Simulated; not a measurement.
# RbPd, PBE: a self-consistent calculation at fixed positions

Program: an electronic-structure code (development build), plane waves with its own PAW datasets. The cell is a known structure type with other elements put in, then strained and with its atoms displaced. It was generated, and needn't be a real material.

## Input

Lengths are in Å, energies in eV and positions fractional. Keys for the starting density, mixing and convergence are left out.

```yaml
crystal:
  lattice:
    - [3.84607, -0.030952, -0.028282]
    - [-0.030952, 3.683335, -0.02251]
    - [-0.028282, -0.02251, 3.748634]
  atoms:
    - { symbol: Rb, position: [0.99143, 0.025795, 0.986556] }
    - { symbol: Pd, position: [0.482502, 0.523998, 0.500825] }
kpoints:
  mp_grid: { grid: [5, 5, 5], shift: [0.0, 0.0, 0.5] }
magnetization:
  spin_polarized: false
scf:
  occupations: { method: fermi_dirac }
  lower_state_search: "off"
hamiltonian:
  pseudopotentials: { kind: paw }
  xc: pbe
basis:
  ecutwfc: 420
```

## Result

- Free energy: -10239.1849 eV per cell, -5119.5924 eV per atom (its zero depends on the PAW datasets)
- Energy extrapolated to zero smearing: -10239.1670 eV per cell
- Valence electrons: 27
- k-points at the start of the run: 63
- Spin: not polarised

Electrons near each atom are the smooth valence density's integral over a sphere (radii in Å: Rb 1.40, Pd 1.40). The spheres may overlap, only waves up to 11 Å⁻¹ are summed, and the values aren't ionic charges.

| Atom | Electrons |
|---|---|
| Rb 1 | 7.53 |
| Pd 2 | 17.10 |

Long-wave Fourier components of the smooth valence density, as its integral over the cell times exp(-iG·r), in electrons:

| h k l | d, Å | Re | Im |
|---|---|---|---|
| 1 0 0 | 3.845 | -8.29 | -1.22 |
| 0 0 1 | 3.748 | -8.33 | 0.52 |
| 0 1 0 | 3.683 | -8.17 | 1.18 |
| 1 0 -1 | 2.704 | 14.2 | 1.13 |
| 1 -1 0 | 2.682 | 13.7 | 3.50 |
| 1 0 1 | 2.664 | 14.0 | 1.58 |
| 0 1 -1 | 2.643 | 13.7 | -2.36 |
| 1 1 0 | 2.638 | 13.9 | -0.80 |
| 0 1 1 | 2.611 | 13.6 | -1.87 |
| 1 -1 -1 | 2.183 | -5.80 | -1.91 |
| 1 -1 1 | 2.180 | -5.90 | -1.43 |
| 1 1 -1 | 2.177 | -6.10 | -0.15 |
| 1 1 1 | 2.138 | -5.96 | 0.33 |
| 2 0 0 | 1.923 | 8.45 | 1.70 |

This state isn't known to be the ground state.
